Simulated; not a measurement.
# MgBiF6, LDA: a self-consistent calculation at fixed positions

Program: an electronic-structure code (development build), plane waves with its own PAW datasets. The cell is a known structure type with other elements put in, then strained and with its atoms displaced. It was generated, and needn't be a real material.

## Input

Lengths are in Å, energies in eV and positions fractional. Keys for the starting density, mixing and convergence are left out.

```yaml
crystal:
  lattice:
    - [2.674898, 4.775399, -0.040773]
    - [-2.679315, 4.777949, -0.062146]
    - [-2.658899, 1.540829, 4.795159]
  atoms:
    - { symbol: Mg, position: [0.009043, 0.991059, 0.003901] }
    - { symbol: Bi, position: [0.492837, 0.993884, 0.501408] }
    - { symbol: F, position: [0.239075, 0.863011, 0.745961] }
    - { symbol: F, position: [0.906455, 0.468793, 0.761324] }
    - { symbol: F, position: [0.616211, 0.147063, 0.758042] }
    - { symbol: F, position: [0.777717, 0.140206, 0.232593] }
    - { symbol: F, position: [0.092866, 0.52015, 0.234007] }
    - { symbol: F, position: [0.386172, 0.850312, 0.240664] }
kpoints:
  mp_grid: { grid: [4, 5, 4], shift: [0.5, 0.5, 0.5] }
magnetization:
  spin_polarized: false
scf:
  occupations: { method: fermi_dirac }
  lower_state_search: "off"
hamiltonian:
  pseudopotentials: { kind: paw }
  xc: lda
basis:
  ecutwfc: 420
```

## Result

- Free energy: -18753.0886 eV per cell, -2344.1361 eV per atom (its zero depends on the PAW datasets)
- Energy extrapolated to zero smearing: -18753.0247 eV per cell
- Valence electrons: 67
- k-points at the start of the run: 40
- Spin: not polarised

Electrons near each atom are the smooth valence density's integral over a sphere (radii in Å: Mg 1.40, Bi 1.40, F 0.96). The spheres may overlap, only waves up to 11 Å⁻¹ are summed, and the values aren't ionic charges.

| Atom | Electrons |
|---|---|
| Mg 1 | 9.55 |
| Bi 2 | 12.58 |
| F 3 | 6.66 |
| F 4 | 6.63 |
| F 5 | 6.63 |
| F 6 | 6.62 |
| F 7 | 6.64 |
| F 8 | 6.65 |

Long-wave Fourier components of the smooth valence density, as its integral over the cell times exp(-iG·r), in electrons:

| h k l | d, Å | Re | Im |
|---|---|---|---|
| 0 0 1 | 4.822 | -0.34 | -0.08 |
| 1 1 0 | 4.565 | -0.06 | -1.87 |
| 1 0 0 | 4.438 | 0.21 | -0.86 |
| 0 1 1 | 4.423 | -0.17 | -0.44 |
| 0 1 0 | 3.956 | 20.5 | 0.33 |
| 1 1 1 | 3.946 | 19.9 | 0.85 |
| 1 0 -1 | 3.929 | 20.5 | 1.55 |
| 1 1 -1 | 2.914 | 11.8 | 1.37 |
| 1 0 1 | 2.854 | 12.3 | -0.20 |
| 0 1 2 | 2.836 | 12.0 | -0.16 |
| 1 2 1 | 2.738 | -1.23 | 0.27 |
| 2 1 0 | 2.736 | -0.62 | 1.00 |
| 1 -1 -1 | 2.677 | -1.70 | 0.66 |
| 0 1 -1 | 2.479 | -1.96 | -0.43 |

This state isn't known to be the ground state.
